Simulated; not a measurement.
# LaBIn2Ru2, a composed functional: a self-consistent calculation at fixed positions

Program: an electronic-structure code (development build), plane waves with its own PAW datasets. The cell is a known structure type with other elements put in, then strained and with its atoms displaced. It was generated, and needn't be a real material.

## Input

Lengths are in Å, energies in eV and positions fractional. Keys for the starting density, mixing and convergence are left out.

```yaml
crystal:
  lattice:
    - [4.528521, 0.000864, 0.005239]
    - [0.000864, 4.53001, -0.000148]
    - [0.007044, -0.000199, 6.08869]
  atoms:
    - { symbol: La, position: [0.004313, 0.991388, 0.504749] }
    - { symbol: B, position: [0.993422, 0.007492, 0.001672] }
    - { symbol: In, position: [0.519738, 0.487569, 0.256389] }
    - { symbol: In, position: [0.498532, 0.485644, 0.74652] }
    - { symbol: Ru, position: [0.996659, 0.485085, 0.998061] }
    - { symbol: Ru, position: [0.506795, 0.991494, 0.984179] }
kpoints:
  mp_grid: { grid: [3, 3, 2], shift: [0, 0, 0] }
magnetization:
  spin_polarized: false
scf:
  occupations: { method: fermi_dirac, width: 0.0385 }
hamiltonian:
  pseudopotentials: { kind: paw }
  xc: { preset: r2scan0, exx: 0.395 }
basis:
  ecutwfc: 500
```

## Result

The hybrid ran on the mesh above. Its free energy and density were then corrected to a 4×4×3 mesh, by adding the change that an r2SCAN run showed between the two meshes.

- Free energy: -29423.1507 eV per cell, -4903.8584 eV per atom (its zero depends on the PAW datasets)
- Valence electrons: 72
- k-points at the start of the run: 10
- Spin: not polarised

Electrons near each atom are the smooth valence density's integral over a sphere (radii in Å: La 1.40, B 1.15, In 1.40, Ru 1.40). The spheres may overlap, only waves up to 11 Å⁻¹ are summed, and the values aren't ionic charges.

| Atom | Electrons |
|---|---|
| La 1 | 7.98 |
| B 2 | 2.63 |
| In 3 | 11.59 |
| In 4 | 11.65 |
| Ru 5 | 15.16 |
| Ru 6 | 15.15 |

Long-wave Fourier components of the smooth valence density, as its integral over the cell times exp(-iG·r), in electrons:

| h k l | d, Å | Re | Im |
|---|---|---|---|
| 0 0 1 | 6.089 | 21.8 | 1.82 |
| 0 1 0 | 4.530 | -11.2 | -1.94 |
| 1 0 0 | 4.529 | -11.2 | 1.87 |
| 1 0 1 | 3.638 | -1.69 | -0.04 |
| 0 1 -1 | 3.635 | -2.93 | -1.92 |
| 0 1 1 | 3.634 | -2.83 | 0.37 |
| 1 0 -1 | 3.630 | -3.91 | 1.82 |
| 1 1 0 | 3.203 | 1.23 | -0.77 |
| 1 -1 0 | 3.202 | 1.07 | -0.72 |
| 0 0 2 | 3.044 | 9.06 | 2.17 |
| 1 1 1 | 2.837 | -22.1 | -2.21 |
| 1 -1 1 | 2.836 | -22.0 | 1.24 |
| 1 1 -1 | 2.833 | -20.0 | -0.32 |
| 1 -1 -1 | 2.832 | -20.0 | 2.82 |

This state isn't known to be the ground state.
